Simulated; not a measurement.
# NiBaTb2O5, PBE: a self-consistent calculation at fixed positions

Program: an electronic-structure code (development build), plane waves with its own PAW datasets. The cell matches entry 2002502 of the Crystallography Open Database, at 1.033 times its volume per atom.

## Input

Lengths are in Å, energies in eV and positions fractional. Keys for the starting density, mixing and convergence are left out.

```yaml
crystal:
  lattice:
    - [0.0, 5.863953, 0.0]
    - [3.824713, 0.0, 0.0]
    - [1.912356, 2.931977, -5.766389]
  atoms:
    - { symbol: Ni, position: [0.5, 0.5, 0.0] }
    - { symbol: Ba, position: [0.0, 0.0, 0.0] }
    - { symbol: Tb, position: [0.7028, 0.2028, 0.5944] }
    - { symbol: Tb, position: [0.2972, 0.7972, 0.4056] }
    - { symbol: O, position: [0.086, 0.325, 0.35] }
    - { symbol: O, position: [0.564, 0.325, 0.35] }
    - { symbol: O, position: [0.914, 0.675, 0.65] }
    - { symbol: O, position: [0.436, 0.675, 0.65] }
    - { symbol: O, position: [0.5, 0.0, 0.0] }
kpoints:
  mp_grid: { grid: [4, 5, 3], shift: [0.5, 0.5, 0.5] }
magnetization:
  spin_polarized: false
scf:
  occupations: { method: gaussian, width: 0.0953 }
  lower_state_search: "off"
hamiltonian:
  pseudopotentials: { kind: paw }
  xc: pbe
basis:
  ecutwfc: 420
```

## Result

- Free energy: -34511.4092 eV per cell, -3834.6010 eV per atom (its zero depends on the PAW datasets)
- Energy extrapolated to zero smearing: -34511.2957 eV per cell
- Valence electrons: 96
- k-points at the start of the run: 30
- Spin: not polarised

Electrons near each atom are the smooth valence density's integral over a sphere (radii in Å: Ni 1.38, Ba 1.40, Tb 1.40, O 0.95). The spheres may overlap, only waves up to 11 Å⁻¹ are summed, and the values aren't ionic charges.

| Atom | Electrons |
|---|---|
| Ni 1 | 17.72 |
| Ba 2 | 7.32 |
| Tb 3 | 17.24 |
| Tb 4 | 17.24 |
| O 5 | 5.64 |
| O 6 | 5.64 |
| O 7 | 5.64 |
| O 8 | 5.64 |
| O 9 | 5.71 |

Long-wave Fourier components of the smooth valence density, as its integral over the cell times exp(-iG·r), in electrons:

| h k l | d, Å | Re | Im |
|---|---|---|---|
| 0 0 1 | 5.766 | -10.9 | 0.00 |
| 1 0 0 | 5.227 | -25.0 | 0.00 |
| 1 0 1 | 5.227 | -25.0 | 0.00 |
| 0 1 0 | 3.630 | -6.52 | 0.00 |
| 0 1 1 | 3.630 | -6.52 | 0.00 |
| 1 0 2 | 3.215 | 5.48 | 0.00 |
| 1 0 -1 | 3.215 | 5.48 | 0.00 |
| 1 1 1 | 3.204 | -10.1 | 0.00 |
| 1 -1 0 | 3.204 | -10.1 | 0.00 |
| 2 0 1 | 2.932 | 26.1 | 0.00 |
| 0 0 2 | 2.883 | 23.8 | 0.00 |
| 1 -1 -1 | 2.800 | 29.4 | 0.00 |
| 1 1 0 | 2.800 | 29.4 | 0.00 |
| 1 1 2 | 2.800 | 29.4 | 0.00 |

This state isn't known to be the ground state.
